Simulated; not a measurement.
# K2Se, Hartree-Fock: a self-consistent calculation at fixed positions

Program: an electronic-structure code (development build), plane waves with its own PAW datasets. The cell is a known structure type with other elements put in, then strained and with its atoms displaced. It was generated, and needn't be a real material.

## Input

Lengths are in Å, energies in eV and positions fractional. Keys for the starting density, mixing and convergence are left out.

```yaml
crystal:
  lattice:
    - [-0.079796, 4.020684, 3.944634]
    - [3.942935, -0.011093, 3.875932]
    - [3.934754, 3.943801, -0.002913]
  atoms:
    - { symbol: K, position: [0.331983, 0.110638, 0.266033] }
    - { symbol: K, position: [0.750037, 0.729829, 0.744398] }
    - { symbol: Se, position: [0.011012, 0.087195, 0.017512] }
kpoints:
  mp_grid: { grid: [2, 2, 2], shift: [0, 0, 0] }
magnetization:
  spin_polarized: false
scf:
  occupations: { method: fermi_dirac, width: 0.069 }
hamiltonian:
  pseudopotentials: { kind: paw }
  xc: hf
basis:
  ecutwfc: 420
```

## Result

The hybrid ran on the mesh above. Its free energy and density were then corrected to a 4×4×4 mesh, by adding the change that a PBE run showed between the two meshes.

- Free energy: -8476.8606 eV per cell, -2825.6202 eV per atom (its zero depends on the PAW datasets)
- Valence electrons: 34
- k-points at the start of the run: 8
- Spin: not polarised

Electrons near each atom are the smooth valence density's integral over a sphere (radii in Å: K 1.40, Se 1.40). The spheres may overlap, only waves up to 11 Å⁻¹ are summed, and the values aren't ionic charges.

| Atom | Electrons |
|---|---|
| K 1 | 7.85 |
| K 2 | 7.83 |
| Se 3 | 15.05 |

Long-wave Fourier components of the smooth valence density, as its integral over the cell times exp(-iG·r), in electrons:

| h k l | d, Å | Re | Im |
|---|---|---|---|
| 1 0 0 | 4.658 | 10.5 | -0.08 |
| 0 1 0 | 4.551 | 16.0 | -4.85 |
| 0 0 1 | 4.540 | 12.7 | -1.48 |
| 1 1 1 | 4.535 | 9.63 | -9.27 |
| 1 0 1 | 3.987 | 1.48 | 1.05 |
| 0 1 1 | 3.978 | -0.32 | -13.2 |
| 1 1 0 | 3.911 | -1.38 | -10.3 |
| 1 -1 0 | 2.847 | 14.9 | -0.53 |
| 2 1 1 | 2.815 | 16.5 | -7.84 |
| 1 0 -1 | 2.814 | 19.5 | -1.65 |
| 1 1 2 | 2.785 | 16.1 | -5.98 |
| 0 1 -1 | 2.769 | 16.5 | -0.01 |
| 1 2 1 | 2.764 | 9.44 | -4.18 |
| 2 0 1 | 2.429 | 12.7 | -4.60 |

This state isn't known to be the ground state.
